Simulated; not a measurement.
# Ir2TeN2, PBEsol with spin-orbit coupling: a self-consistent calculation at fixed positions

Program: an electronic-structure code (development build), plane waves with its own PAW datasets. The cell is a known structure type with other elements put in, then strained and with its atoms displaced. It was generated, and needn't be a real material.

## Input

Lengths are in Å, energies in eV and positions fractional. Keys for the starting density, mixing and convergence are left out.

```yaml
crystal:
  lattice:
    - [-0.022203, 3.528617, -0.053501]
    - [3.643927, -0.022203, 0.054165]
    - [1.724771, 1.838244, -5.497943]
  atoms:
    - { symbol: Ir, position: [0.356301, 0.324814, 0.322389], spin: 1, spin_axis: [0.28517, 0.30393, -0.90901] }
    - { symbol: Ir, position: [0.628185, 0.626637, 0.689154], spin: 1, spin_axis: [0.28517, 0.30393, -0.90901] }
    - { symbol: Te, position: [0.011567, 0.981045, 0.007811] }
    - { symbol: "N", position: [0.238688, 0.736604, 0.503741] }
    - { symbol: "N", position: [0.746492, 0.22378, 0.517767] }
kpoints:
  mp_grid: { grid: [5, 5, 4], shift: [0.0, 0.0, 0.0] }
magnetization:
  noncollinear: true
  spin_orbit: true
scf:
  occupations: { method: fermi_dirac, width: 0.0897 }
hamiltonian:
  pseudopotentials: { kind: paw_fr }
  xc: pbesol
basis:
  ecutwfc: 420
```

## Result

- Free energy: -31317.2477 eV per cell, -6263.4495 eV per atom (its zero depends on the PAW datasets)
- Energy extrapolated to zero smearing: -31317.1964 eV per cell
- Valence electrons: 60
- k-points at the start of the run: 100
- Spin: spinor wavefunctions, with every site's spin moment under 0.01 μB

Electrons near each atom are the smooth valence density's integral over a sphere (radii in Å: Ir 1.40, Te 1.40, N 1.02). The spheres may overlap, only waves up to 11 Å⁻¹ are summed, and the values aren't ionic charges.

| Atom | Electrons |
|---|---|
| Ir 1 | 16.15 |
| Ir 2 | 16.26 |
| Te 3 | 14.03 |
| N 4 | 4.95 |
| N 5 | 4.95 |

Long-wave Fourier components of the smooth valence density, as its integral over the cell times exp(-iG·r), in electrons:

| h k l | d, Å | Re | Im |
|---|---|---|---|
| 0 0 1 | 5.495 | -7.06 | 0.36 |
| 0 1 0 | 3.489 | -2.21 | -0.71 |
| 0 1 1 | 3.427 | -0.74 | -0.57 |
| 1 0 1 | 3.389 | 0.44 | -1.36 |
| 1 0 0 | 3.329 | -3.92 | -1.43 |
| 0 0 2 | 2.747 | 2.69 | -0.79 |
| 0 1 -1 | 2.623 | 24.0 | 4.41 |
| 1 0 2 | 2.580 | 25.3 | -1.82 |
| 1 -1 0 | 2.549 | 18.6 | -2.79 |
| 0 1 2 | 2.545 | 23.9 | 1.48 |
| 1 1 1 | 2.519 | 18.1 | 2.05 |
| 1 0 -1 | 2.503 | 23.2 | 1.14 |
| 1 -1 1 | 2.351 | 4.92 | -1.46 |
| 1 1 2 | 2.291 | 3.91 | -1.23 |

This state isn't known to be the ground state.
